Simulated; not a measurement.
# Cs2ScKF6, r2SCAN: a self-consistent calculation at fixed positions

Program: an electronic-structure code (development build), plane waves with its own PAW datasets. The cell is a known structure type with other elements put in, at an estimated volume. It was generated, and needn't be a real material.

## Input

Lengths are in Å, energies in eV and positions fractional. Keys for the starting density, mixing and convergence are left out.

```yaml
crystal:
  lattice:
    - [0.0, 4.662383, 4.662383]
    - [4.662383, 0.0, 4.662383]
    - [4.662383, 4.662383, 0.0]
  atoms:
    - { symbol: Cs, position: [0.25, 0.25, 0.25] }
    - { symbol: Cs, position: [0.75, 0.75, 0.75] }
    - { symbol: Sc, position: [0.0, 0.0, 0.0] }
    - { symbol: K, position: [0.5, 0.5, 0.5] }
    - { symbol: F, position: [0.784, 0.216, 0.216] }
    - { symbol: F, position: [0.216, 0.784, 0.216] }
    - { symbol: F, position: [0.216, 0.784, 0.784] }
    - { symbol: F, position: [0.784, 0.216, 0.784] }
    - { symbol: F, position: [0.216, 0.216, 0.784] }
    - { symbol: F, position: [0.784, 0.784, 0.216] }
kpoints:
  mp_grid: { grid: [4, 4, 4], shift: [0.0, 0.0, 0.0] }
magnetization:
  spin_polarized: false
scf:
  occupations: { method: tetrahedron }
  lower_state_search: "off"
hamiltonian:
  pseudopotentials: { kind: paw }
  xc: r2scan
basis:
  ecutwfc: 500
```

## Result

- Free energy: -19931.9540 eV per cell, -1993.1954 eV per atom (its zero depends on the PAW datasets)
- Valence electrons: 80
- k-points at the start of the run: 8
- Spin: not polarised

Electrons near each atom are the smooth valence density's integral over a sphere (radii in Å: Cs 1.40, Sc 1.40, K 1.40, F 0.96). The spheres may overlap, only waves up to 11 Å⁻¹ are summed, and the values aren't ionic charges.

| Atom | Electrons |
|---|---|
| Cs 1 | 6.68 |
| Cs 2 | 6.68 |
| Sc 3 | 10.19 |
| K 4 | 7.85 |
| F 5 | 6.74 |
| F 6 | 6.74 |
| F 7 | 6.74 |
| F 8 | 6.74 |
| F 9 | 6.74 |
| F 10 | 6.74 |

Long-wave Fourier components of the smooth valence density, as its integral over the cell times exp(-iG·r), in electrons:

| h k l | d, Å | Re | Im |
|---|---|---|---|
| 0 0 1 | 5.384 | 9.97 | 0.00 |
| 0 1 0 | 5.384 | 9.97 | 0.00 |
| 1 0 0 | 5.384 | 9.97 | 0.00 |
| 1 1 1 | 5.384 | 9.97 | 0.00 |
| 0 1 1 | 4.662 | 18.2 | 0.00 |
| 1 0 1 | 4.662 | 18.2 | 0.00 |
| 1 1 0 | 4.662 | 18.2 | 0.00 |
| 0 1 -1 | 3.297 | 9.71 | 0.00 |
| 1 0 -1 | 3.297 | 9.71 | 0.00 |
| 1 1 2 | 3.297 | 9.71 | 0.00 |
| 1 2 1 | 3.297 | 9.71 | 0.00 |
| 1 -1 0 | 3.297 | 9.71 | 0.00 |
| 2 1 1 | 3.297 | 9.71 | 0.00 |
| 1 1 -1 | 2.812 | -0.74 | 0.00 |

This state isn't known to be the ground state.
